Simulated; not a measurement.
# Nd2Pd2K2O6, r2SCAN: a self-consistent calculation at fixed positions

Program: an electronic-structure code (development build), plane waves with its own PAW datasets. The cell is a slab in vacuum. It was generated, and needn't be a real material.

## Input

Lengths are in Å, energies in eV and positions fractional. Keys for the starting density, mixing and convergence are left out.

```yaml
crystal:
  lattice:
    - [7.41094, 0.0, 0.0]
    - [1.783807, -6.715968, 0.0]
    - [0.0, 0.0, 20.39803628]
  atoms:
    - { symbol: Nd, position: [0.9536, 0.210186, 0.53599917] }
    - { symbol: Nd, position: [0.093174, 0.613373, 0.47987818] }
    - { symbol: Pd, position: [0.224162, 0.982243, 0.41670678] }
    - { symbol: Pd, position: [0.802224, 0.983754, 0.41727536] }
    - { symbol: K, position: [0.590561, 0.659645, 0.48344951] }
    - { symbol: K, position: [0.486212, 0.143517, 0.53553861] }
    - { symbol: O, position: [0.912291, 0.549288, 0.58329322] }
    - { symbol: O, position: [0.168371, 0.265637, 0.43039824] }
    - { symbol: O, position: [0.835378, 0.909644, 0.50380603] }
    - { symbol: O, position: [0.203721, 0.932418, 0.52936823] }
    - { symbol: O, position: [0.731217, 0.3026, 0.44673615] }
    - { symbol: O, position: [0.354428, 0.556557, 0.56258861] }
kpoints:
  mp_grid: { grid: [3, 3, 1], shift: [0.0, 0.5, 0.0] }
magnetization:
  spin_polarized: false
scf:
  occupations: { method: fermi_dirac }
  lower_state_search: standard
hamiltonian:
  pseudopotentials: { kind: paw }
  xc: r2scan
efield:
  axis: 3
  dipole_correction: true
  amplitude: 0.232
basis:
  ecutwfc: 500
```

## Result

- Free energy: -35148.0107 eV per cell, -2929.0009 eV per atom (its zero depends on the PAW datasets)
- Energy extrapolated to zero smearing: -35147.6221 eV per cell
- Valence electrons: 118
- k-points at the start of the run: 5
- Spin: not polarised

Electrons near each atom are the smooth valence density's integral over a sphere (radii in Å: Nd 1.40, Pd 1.40, K 1.40, O 0.95). The spheres may overlap, only waves up to 11 Å⁻¹ are summed, and the values aren't ionic charges.

| Atom | Electrons |
|---|---|
| Nd 1 | 11.42 |
| Nd 2 | 11.36 |
| Pd 3 | 17.22 |
| Pd 4 | 17.39 |
| K 5 | 7.88 |
| K 6 | 7.84 |
| O 7 | 5.41 |
| O 8 | 5.56 |
| O 9 | 5.66 |
| O 10 | 5.48 |
| O 11 | 5.49 |
| O 12 | 5.38 |

Long-wave Fourier components of the smooth valence density, as its integral over the cell times exp(-iG·r), in electrons:

| h k l | d, Å | Re | Im |
|---|---|---|---|
| 0 0 1 | 20.398 | -109 | -13.3 |
| 0 0 2 | 10.199 | 84.1 | 22.0 |
| 1 0 0 | 7.163 | 22.9 | -1.76 |
| 0 0 3 | 6.799 | -51.0 | -23.3 |
| 1 0 1 | 6.758 | -21.1 | -1.78 |
| 1 0 -1 | 6.758 | -20.4 | 4.66 |
| 0 1 0 | 6.716 | 23.5 | -1.52 |
| 0 1 1 | 6.379 | -20.0 | -14.7 |
| 0 1 -1 | 6.379 | -20.6 | 17.2 |
| 1 0 2 | 5.862 | 15.1 | 4.99 |
| 1 0 -2 | 5.862 | 14.8 | -6.08 |
| 1 1 0 | 5.681 | 8.55 | -1.19 |
| 0 1 2 | 5.609 | 11.0 | 25.7 |
| 0 1 -2 | 5.609 | 12.6 | -26.5 |

This state isn't known to be the ground state.
